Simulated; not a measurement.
# Cd2Cl2F8, PBE: a self-consistent calculation at fixed positions

Program: an electronic-structure code (development build), plane waves with its own PAW datasets. The cell is a known structure type with other elements put in, then strained and with its atoms displaced. It was generated, and needn't be a real material.

## Input

Lengths are in Å, energies in eV and positions fractional. Keys for the starting density, mixing and convergence are left out.

```yaml
crystal:
  lattice:
    - [-0.009667, 5.870139, 0.056979]
    - [5.820749, -0.009667, -0.140715]
    - [3.032068, 2.879002, -5.50766]
  atoms:
    - { symbol: Cd, position: [0.002657, 0.007687, 0.992932] }
    - { symbol: Cd, position: [0.483496, 0.498589, 0.028272] }
    - { symbol: Cl, position: [0.734639, 0.229062, 0.518196] }
    - { symbol: Cl, position: [0.266387, 0.749994, 0.49535] }
    - { symbol: F, position: [0.780519, 0.323918, 0.71431] }
    - { symbol: F, position: [0.294878, 0.465497, 0.687921] }
    - { symbol: F, position: [0.466765, 0.998655, 0.707429] }
    - { symbol: F, position: [0.989115, 0.798596, 0.697824] }
    - { symbol: F, position: [0.701765, 0.542816, 0.237194] }
    - { symbol: F, position: [0.168758, 0.691277, 0.293834] }
    - { symbol: F, position: [0.017723, 0.213292, 0.310952] }
    - { symbol: F, position: [0.524647, 0.996927, 0.282825] }
kpoints:
  mp_grid: { grid: [4, 4, 4], shift: [0.5, 0.5, 0.0] }
magnetization:
  spin_polarized: false
scf:
  occupations: { method: fermi_dirac }
  lower_state_search: "off"
hamiltonian:
  pseudopotentials: { kind: paw }
  xc: pbe
basis:
  ecutwfc: 420
```

## Result

- Free energy: -25115.1478 eV per cell, -2092.9290 eV per atom (its zero depends on the PAW datasets)
- Energy extrapolated to zero smearing: -25115.0209 eV per cell
- Valence electrons: 110
- k-points at the start of the run: 32
- Spin: not polarised

Electrons near each atom are the smooth valence density's integral over a sphere (radii in Å: Cd 1.40, Cl 1.28, F 0.96). The spheres may overlap, only waves up to 11 Å⁻¹ are summed, and the values aren't ionic charges.

| Atom | Electrons |
|---|---|
| Cd 1 | 18.38 |
| Cd 2 | 18.38 |
| Cl 3 | 7.02 |
| Cl 4 | 7.25 |
| F 5 | 6.66 |
| F 6 | 6.74 |
| F 7 | 6.75 |
| F 8 | 6.66 |
| F 9 | 6.65 |
| F 10 | 6.66 |
| F 11 | 6.69 |
| F 12 | 6.74 |

Long-wave Fourier components of the smooth valence density, as its integral over the cell times exp(-iG·r), in electrons:

| h k l | d, Å | Re | Im |
|---|---|---|---|
| 0 0 1 | 5.460 | 10.8 | -2.30 |
| 0 1 1 | 5.237 | 2.10 | 3.79 |
| 1 0 0 | 5.211 | 0.00 | -1.83 |
| 1 0 1 | 5.130 | -0.36 | 3.67 |
| 0 1 0 | 5.036 | -0.86 | -0.21 |
| 1 -1 0 | 4.137 | 9.12 | 0.12 |
| 1 1 1 | 4.126 | 9.51 | -2.27 |
| 1 -1 -1 | 3.374 | 35.5 | 1.72 |
| 1 1 2 | 3.324 | 41.7 | -2.30 |
| 1 1 0 | 3.260 | 34.9 | 1.35 |
| 1 -1 1 | 3.225 | 41.4 | -2.97 |
| 0 1 2 | 3.153 | 2.95 | 8.03 |
| 1 0 -1 | 3.120 | -1.30 | -0.87 |
| 1 0 2 | 3.068 | 3.15 | 5.69 |

This state isn't known to be the ground state.
